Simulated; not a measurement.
# Pr2F2Cl2, a composed functional +U: a self-consistent calculation at fixed positions

Program: an electronic-structure code (development build), plane waves with its own PAW datasets. The cell is a known structure type with other elements put in, at an estimated volume. It was generated, and needn't be a real material.

## Input

Lengths are in Å, energies in eV and positions fractional. Keys for the starting density, mixing and convergence are left out.

```yaml
crystal:
  lattice:
    - [4.089093, 0.0, 0.0]
    - [0.0, 4.089093, 0.0]
    - [0.0, 0.0, 6.874036]
  atoms:
    - { symbol: Pr, position: [0.0, 0.5, 0.18] }
    - { symbol: Pr, position: [0.5, 0.0, 0.82] }
    - { symbol: F, position: [0.0, 0.0, 0.0] }
    - { symbol: F, position: [0.5, 0.5, 0.0] }
    - { symbol: Cl, position: [0.0, 0.5, 0.64] }
    - { symbol: Cl, position: [0.5, 0.0, 0.36] }
kpoints:
  mp_grid: { grid: [5, 5, 3], shift: [0.0, 0.0, 0.5] }
magnetization:
  spin_polarized: false
scf:
  occupations: { method: fermi_dirac }
hamiltonian:
  pseudopotentials: { kind: paw }
  xc: { exchange: { pbe: 0.53, rpbe: 0.47 }, correlation: pbe }
  hubbard:
    projectors: all-electron-ortho-atomic
    sites: [{ species: Pr, l: f, u_eff: 3.84 }]
basis:
  ecutwfc: 420
```

## Result

- Free energy: -17664.4415 eV per cell, -2944.0736 eV per atom (its zero depends on the PAW datasets)
- Energy extrapolated to zero smearing: -17664.2948 eV per cell
- Valence electrons: 54
- k-points at the start of the run: 38 (the crystal's symmetry wasn't imposed)
- Spin: not polarised

Electrons near each atom are the smooth valence density's integral over a sphere (radii in Å: Pr 1.40, F 0.96, Cl 1.28). The spheres may overlap, only waves up to 11 Å⁻¹ are summed, and the values aren't ionic charges.

| Atom | Electrons |
|---|---|
| Pr 1 | 10.54 |
| Pr 2 | 10.54 |
| F 3 | 6.79 |
| F 4 | 6.79 |
| Cl 5 | 6.25 |
| Cl 6 | 6.25 |

Eigenvalues of the Hubbard occupation matrices (for one spin):

- Pr 1 4f: 0.01 0.01 0.01 0.01 0.01 0.26 0.99
- Pr 2 4f: 0.01 0.01 0.01 0.01 0.01 0.26 0.99

Long-wave Fourier components of the smooth valence density, as its integral over the cell times exp(-iG·r), in electrons:

| h k l | d, Å | Re | Im |
|---|---|---|---|
| 0 0 1 | 6.874 | 14.5 | 0.00 |
| 0 1 1 | 3.514 | 0.00 | 5.94 |
| 0 1 -1 | 3.514 | 0.00 | -5.94 |
| 1 0 1 | 3.514 | 0.00 | -5.91 |
| 1 0 -1 | 3.514 | 0.00 | 5.91 |
| 0 0 2 | 3.437 | 1.26 | 0.00 |
| 1 1 0 | 2.891 | -6.83 | 0.00 |
| 1 -1 0 | 2.891 | -6.83 | 0.00 |
| 1 1 1 | 2.665 | 9.79 | 0.00 |
| 1 1 -1 | 2.665 | 9.79 | 0.00 |
| 1 -1 1 | 2.665 | 9.79 | 0.00 |
| 1 -1 -1 | 2.665 | 9.79 | 0.00 |
| 0 1 2 | 2.631 | 0.00 | 12.9 |
| 0 1 -2 | 2.631 | 0.00 | -12.9 |

This state isn't known to be the ground state.
